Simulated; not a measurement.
# Cl6N3B3, r2SCAN: a self-consistent calculation at fixed positions

Program: an electronic-structure code (development build), plane waves with its own PAW datasets. The cell is disordered. It was generated, and needn't be a real material.

## Input

Lengths are in Å, energies in eV and positions fractional. Keys for the starting density, mixing and convergence are left out.

```yaml
crystal:
  lattice:
    - [6.774334, 1.0161, -0.603861]
    - [0.979211, 6.598307, -0.333986]
    - [0.053109, 0.108247, 5.75377]
  atoms:
    - { symbol: Cl, position: [0.24268, 0.811945, 0.532981] }
    - { symbol: Cl, position: [0.5258, 0.420169, 0.324749] }
    - { symbol: Cl, position: [0.664891, 0.840856, 0.461808] }
    - { symbol: "N", position: [0.332712, 0.176709, 0.517326] }
    - { symbol: "N", position: [0.903078, 0.741841, 0.086132] }
    - { symbol: "N", position: [0.34911, 0.770719, 0.084929] }
    - { symbol: Cl, position: [0.752979, 0.457666, 0.774123] }
    - { symbol: Cl, position: [0.142208, 0.13999, 0.904778] }
    - { symbol: Cl, position: [0.599577, 0.077527, 0.912051] }
    - { symbol: B, position: [0.906726, 0.120074, 0.280271] }
    - { symbol: B, position: [0.30266, 0.468533, 0.826373] }
    - { symbol: B, position: [0.031292, 0.509305, 0.449702] }
kpoints:
  mp_grid: { grid: [3, 3, 3], shift: [0.5, 0.0, 0.5] }
magnetization:
  spin_polarized: false
scf:
  occupations: { method: cold, width: 0.2785 }
  lower_state_search: "off"
hamiltonian:
  pseudopotentials: { kind: paw }
  xc: r2scan
basis:
  ecutwfc: 500
```

## Result

- Free energy: -8093.6486 eV per cell, -674.4707 eV per atom (its zero depends on the PAW datasets)
- Energy extrapolated to zero smearing: -8093.6398 eV per cell
- Valence electrons: 66
- k-points at the start of the run: 14
- Spin: not polarised

Electrons near each atom are the smooth valence density's integral over a sphere (radii in Å: Cl 1.28, N 1.02, B 1.15). The spheres may overlap, only waves up to 11 Å⁻¹ are summed, and the values aren't ionic charges.

| Atom | Electrons |
|---|---|
| Cl 1 | 5.97 |
| Cl 2 | 5.95 |
| Cl 3 | 5.92 |
| N 4 | 4.04 |
| N 5 | 4.02 |
| N 6 | 4.00 |
| Cl 7 | 5.95 |
| Cl 8 | 5.95 |
| Cl 9 | 5.94 |
| B 10 | 1.73 |
| B 11 | 1.75 |
| B 12 | 1.75 |

Long-wave Fourier components of the smooth valence density, as its integral over the cell times exp(-iG·r), in electrons:

| h k l | d, Å | Re | Im |
|---|---|---|---|
| 1 0 0 | 6.555 | -7.47 | -1.30 |
| 0 1 0 | 6.382 | 3.09 | 1.77 |
| 0 0 1 | 5.738 | -1.53 | 1.76 |
| 1 1 0 | 5.440 | -0.77 | -2.78 |
| 1 0 -1 | 4.476 | 3.63 | 0.78 |
| 0 1 -1 | 4.284 | -3.90 | -3.25 |
| 0 1 1 | 4.250 | 8.41 | -1.59 |
| 1 0 1 | 4.175 | 4.68 | 3.95 |
| 1 1 -1 | 4.083 | -4.08 | 4.13 |
| 1 -1 0 | 4.021 | 0.69 | -6.08 |
| 1 1 1 | 3.825 | 6.37 | -3.41 |
| 1 -1 -1 | 3.353 | -3.78 | 4.27 |
| 2 1 0 | 3.341 | -6.91 | -8.93 |
| 2 0 0 | 3.277 | -6.50 | -1.66 |

This state isn't known to be the ground state.
